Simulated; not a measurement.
# Sc2H4, PBE: a self-consistent calculation at fixed positions

Program: an electronic-structure code (development build), plane waves with its own PAW datasets. The cell is strained, with displaced atoms. It was generated, and needn't be a real material.

## Input

Lengths are in Å, energies in eV and positions fractional. Keys for the starting density, mixing and convergence are left out.

```yaml
crystal:
  lattice:
    - [-2.365214, 4.758004, 2.387598]
    - [2.405777, -0.02072, 2.469601]
    - [2.412174, 2.416041, -0.027118]
  atoms:
    - { symbol: Sc, position: [0.003095, 0.002582, 0.978043] }
    - { symbol: Sc, position: [0.476832, 0.542578, 0.980025] }
    - { symbol: H, position: [0.133177, 0.383301, 0.212187] }
    - { symbol: H, position: [0.611047, 0.825451, 0.225004] }
    - { symbol: H, position: [0.386505, 0.126322, 0.760905] }
    - { symbol: H, position: [0.882664, 0.634259, 0.716136] }
kpoints:
  mp_grid: { grid: [3, 6, 6], shift: [0.0, 0.5, 0.0] }
magnetization:
  spin_polarized: false
scf:
  occupations: { method: fermi_dirac, width: 0.0202 }
  lower_state_search: "off"
hamiltonian:
  pseudopotentials: { kind: paw }
  xc: pbe
basis:
  ecutwfc: 420
```

## Result

- Free energy: -4338.7384 eV per cell, -723.1231 eV per atom (its zero depends on the PAW datasets)
- Energy extrapolated to zero smearing: -4338.7372 eV per cell
- Valence electrons: 26
- k-points at the start of the run: 54
- Spin: not polarised

Electrons near each atom are the smooth valence density's integral over a sphere (radii in Å: Sc 1.40, H 0.66). The spheres may overlap, only waves up to 11 Å⁻¹ are summed, and the values aren't ionic charges.

| Atom | Electrons |
|---|---|
| Sc 1 | 9.58 |
| Sc 2 | 9.70 |
| H 3 | 0.72 |
| H 4 | 0.70 |
| H 5 | 0.71 |
| H 6 | 0.69 |

Long-wave Fourier components of the smooth valence density, as its integral over the cell times exp(-iG·r), in electrons:

| h k l | d, Å | Re | Im |
|---|---|---|---|
| 1 0 0 | 5.507 | -0.02 | -1.58 |
| 0 1 0 | 2.980 | 0.03 | 1.79 |
| 1 0 1 | 2.932 | -0.03 | -1.06 |
| 0 1 1 | 2.906 | 0.23 | 1.69 |
| 0 0 1 | 2.826 | 12.0 | 1.58 |
| 1 -1 0 | 2.816 | 11.5 | 2.36 |
| 1 1 1 | 2.785 | 11.2 | 0.53 |
| 2 0 0 | 2.754 | 11.6 | 1.44 |
| 1 1 0 | 2.462 | 8.05 | -0.90 |
| 2 0 1 | 2.402 | 7.41 | 2.37 |
| 1 -1 -1 | 2.399 | 7.63 | 1.25 |
| 1 0 -1 | 2.236 | -0.13 | -1.03 |
| 2 1 1 | 2.207 | 0.44 | -0.35 |
| 2 -1 0 | 2.205 | 0.69 | -2.47 |

This state isn't known to be the ground state.
